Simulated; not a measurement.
# Mn2V2, a composed functional: a self-consistent calculation at fixed positions

Program: an electronic-structure code (development build), plane waves with its own PAW datasets. The cell is strained, with displaced atoms. It was generated, and needn't be a real material.

## Input

Lengths are in Å, energies in eV and positions fractional. Keys for the starting density, mixing and convergence are left out.

```yaml
crystal:
  lattice:
    - [2.957928, 0.009235, -3.043058]
    - [0.019492, 2.94834, 0.010257]
    - [2.966214, 0.029749, 3.051344]
  atoms:
    - { symbol: Mn, position: [0.979474, 0.985025, 0.004223] }
    - { symbol: Mn, position: [0.492396, 0.021002, 0.493947] }
    - { symbol: V, position: [0.014733, 0.516038, 0.515517] }
    - { symbol: V, position: [0.471599, 0.5197, 0.98915] }
kpoints:
  mp_grid: { grid: [4, 6, 4], shift: [0.5, 0.5, 0.0] }
magnetization:
  spin_polarized: false
scf:
  occupations: { method: fermi_dirac }
  lower_state_search: "off"
hamiltonian:
  pseudopotentials: { kind: paw }
  xc: { exchange: { b88: 0.54, rpbe: 0.46 }, correlation: pbe }
basis:
  ecutwfc: 420
```

## Result

- Free energy: -13645.0888 eV per cell, -3411.2722 eV per atom (its zero depends on the PAW datasets)
- Energy extrapolated to zero smearing: -13645.0481 eV per cell
- Valence electrons: 56
- k-points at the start of the run: 48
- Spin: not polarised

Electrons near each atom are the smooth valence density's integral over a sphere (radii in Å: Mn 1.40, V 1.40). The spheres may overlap, only waves up to 11 Å⁻¹ are summed, and the values aren't ionic charges.

| Atom | Electrons |
|---|---|
| Mn 1 | 14.78 |
| Mn 2 | 14.78 |
| V 3 | 12.38 |
| V 4 | 12.38 |

Long-wave Fourier components of the smooth valence density, as its integral over the cell times exp(-iG·r), in electrons:

| h k l | d, Å | Re | Im |
|---|---|---|---|
| 0 0 1 | 4.253 | 0.03 | 0.90 |
| 1 0 0 | 4.242 | 0.03 | -1.77 |
| 1 0 -1 | 3.047 | 4.15 | 0.77 |
| 1 0 1 | 2.962 | 4.50 | 1.50 |
| 0 1 0 | 2.948 | 4.15 | 1.47 |
| 0 1 1 | 2.439 | -0.11 | 0.47 |
| 1 1 0 | 2.426 | -0.07 | 4.46 |
| 1 -1 0 | 2.416 | -0.18 | 0.71 |
| 0 1 -1 | 2.407 | 0.19 | 3.88 |
| 0 0 2 | 2.127 | 27.7 | -0.17 |
| 1 -1 -1 | 2.126 | 27.6 | 3.64 |
| 2 0 0 | 2.121 | 27.0 | 3.76 |
| 1 1 -1 | 2.112 | 27.3 | 0.33 |
| 1 1 1 | 2.103 | 27.1 | 0.19 |

This state isn't known to be the ground state.
